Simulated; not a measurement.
# P2Eu2Au2, a composed functional: a self-consistent calculation at fixed positions

Program: an electronic-structure code (development build), plane waves with its own PAW datasets. The cell matches entry 7209386 of the Crystallography Open Database, at 1.040 times its volume per atom.

## Input

Lengths are in Å, energies in eV and positions fractional. Keys for the starting density, mixing and convergence are left out.

```yaml
crystal:
  lattice:
    - [4.37014784, 0.0, 0.0]
    - [-2.18507392, 3.78466152, 0.0]
    - [0.0, 0.0, 8.36741964]
  atoms:
    - { symbol: P, position: [0.3333, 0.6667, 0.25] }
    - { symbol: P, position: [0.6666, 0.3333, 0.75] }
    - { symbol: Eu, position: [0.0, 0.0, 0.0] }
    - { symbol: Eu, position: [0.0, 0.0, 0.5] }
    - { symbol: Au, position: [0.3333, 0.6667, 0.75] }
    - { symbol: Au, position: [0.6666, 0.3333, 0.25] }
kpoints:
  mp_grid: { grid: [5, 5, 2], shift: [0.0, 0.0, 0.0] }
magnetization:
  spin_polarized: false
scf:
  occupations: { method: fermi_dirac }
  lower_state_search: "off"
hamiltonian:
  pseudopotentials: { kind: paw }
  xc: { exchange: rpbe, correlation: lyp }
basis:
  ecutwfc: 420
```

## Result

- Free energy: -45349.3274 eV per cell, -7558.2212 eV per atom (its zero depends on the PAW datasets)
- Energy extrapolated to zero smearing: -45348.8513 eV per cell
- Valence electrons: 82
- k-points at the start of the run: 18
- Spin: not polarised

Electrons near each atom are the smooth valence density's integral over a sphere (radii in Å: P 1.39, Eu 1.40, Au 1.40). The spheres may overlap, only waves up to 11 Å⁻¹ are summed, and the values aren't ionic charges.

| Atom | Electrons |
|---|---|
| P 1 | 4.60 |
| P 2 | 4.60 |
| Eu 3 | 14.71 |
| Eu 4 | 14.71 |
| Au 5 | 17.99 |
| Au 6 | 17.99 |

Long-wave Fourier components of the smooth valence density, as its integral over the cell times exp(-iG·r), in electrons:

| h k l | d, Å | Re | Im |
|---|---|---|---|
| 0 0 2 | 4.184 | -10.8 | 0.00 |
| 0 1 0 | 3.785 | 6.37 | 0.00 |
| 1 0 0 | 3.785 | 6.36 | -0.01 |
| 1 -1 0 | 3.785 | 6.36 | -0.01 |
| 0 1 1 | 3.448 | -18.6 | 0.00 |
| 0 1 -1 | 3.448 | 18.6 | 0.00 |
| 1 0 1 | 3.448 | 18.6 | 0.01 |
| 1 0 -1 | 3.448 | -18.6 | -0.01 |
| 1 -1 1 | 3.448 | -18.6 | -0.01 |
| 1 -1 -1 | 3.448 | 18.6 | 0.01 |
| 0 1 2 | 2.807 | 30.7 | 0.00 |
| 0 1 -2 | 2.807 | 30.7 | 0.00 |
| 1 0 2 | 2.807 | 30.7 | 0.00 |
| 1 0 -2 | 2.807 | 30.7 | 0.00 |

A later search on this cell and these settings reached a state 19 meV per atom lower, so the state above isn't the ground state.
